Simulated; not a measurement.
# In2S2Co3, a composed functional: a self-consistent calculation at fixed positions

Program: an electronic-structure code (development build), plane waves with its own PAW datasets. The cell is a crystal's, with a point defect. It was generated, and needn't be a real material.

## Input

Lengths are in Å, energies in eV and positions fractional. Keys for the starting density, mixing and convergence are left out.

```yaml
crystal:
  lattice:
    - [-0.047429, -2.948042, 4.258554]
    - [2.448641, -1.536848, -4.265518]
    - [2.921897, 1.672183, 4.300035]
  atoms:
    - { symbol: In, position: [0.986508, 0.994867, 0.02961] }
    - { symbol: S, position: [0.953563, 0.475201, 0.507937] }
    - { symbol: Co, position: [0.484061, 0.019506, 0.510815] }
    - { symbol: Co, position: [0.012008, 0.017343, 0.502086] }
    - { symbol: Co, position: [0.715194, 0.263606, 0.828572] }
    - { symbol: S, position: [0.270884, 0.681851, 0.132489] }
    - { symbol: In, position: [0.467371, 0.469038, 0.491865] }
kpoints:
  mp_grid: { grid: [4, 4, 4], shift: [0.5, 0.5, 0.5] }
magnetization:
  spin_polarized: false
scf:
  occupations: { method: gaussian, width: 0.0719 }
  lower_state_search: "off"
hamiltonian:
  pseudopotentials: { kind: paw }
  xc: { exchange: r2scan, correlation: pbe }
basis:
  ecutwfc: 500
```

## Result

- Free energy: -28422.7922 eV per cell, -4060.3989 eV per atom (its zero depends on the PAW datasets)
- Energy extrapolated to zero smearing: -28422.7812 eV per cell
- Valence electrons: 89
- k-points at the start of the run: 32
- Spin: not polarised

Electrons near each atom are the smooth valence density's integral over a sphere (radii in Å: In 1.40, S 1.32, Co 1.39). The spheres may overlap, only waves up to 11 Å⁻¹ are summed, and the values aren't ionic charges.

| Atom | Electrons |
|---|---|
| In 1 | 11.48 |
| S 2 | 5.90 |
| Co 3 | 17.33 |
| Co 4 | 17.31 |
| Co 5 | 17.29 |
| S 6 | 5.51 |
| In 7 | 11.71 |

Long-wave Fourier components of the smooth valence density, as its integral over the cell times exp(-iG·r), in electrons:

| h k l | d, Å | Re | Im |
|---|---|---|---|
| 0 0 1 | 4.560 | -24.1 | 9.05 |
| 1 -1 1 | 4.273 | 0.22 | -9.93 |
| 1 0 0 | 4.249 | 0.26 | 7.61 |
| 0 1 0 | 4.174 | 22.2 | -16.3 |
| 1 -1 0 | 3.756 | -1.49 | -4.79 |
| 0 1 -1 | 3.749 | -23.0 | 1.65 |
| 1 0 1 | 3.686 | -2.10 | 3.94 |
| 1 0 -1 | 2.739 | 21.9 | 11.0 |
| 1 -1 2 | 2.724 | 22.0 | -8.13 |
| 0 1 1 | 2.674 | 2.72 | 0.16 |
| 2 -1 1 | 2.589 | 5.37 | 0.29 |
| 1 -2 1 | 2.576 | 23.9 | -1.79 |
| 1 1 0 | 2.543 | 23.5 | 2.59 |
| 0 1 -2 | 2.350 | 9.94 | 6.72 |

This state isn't known to be the ground state.
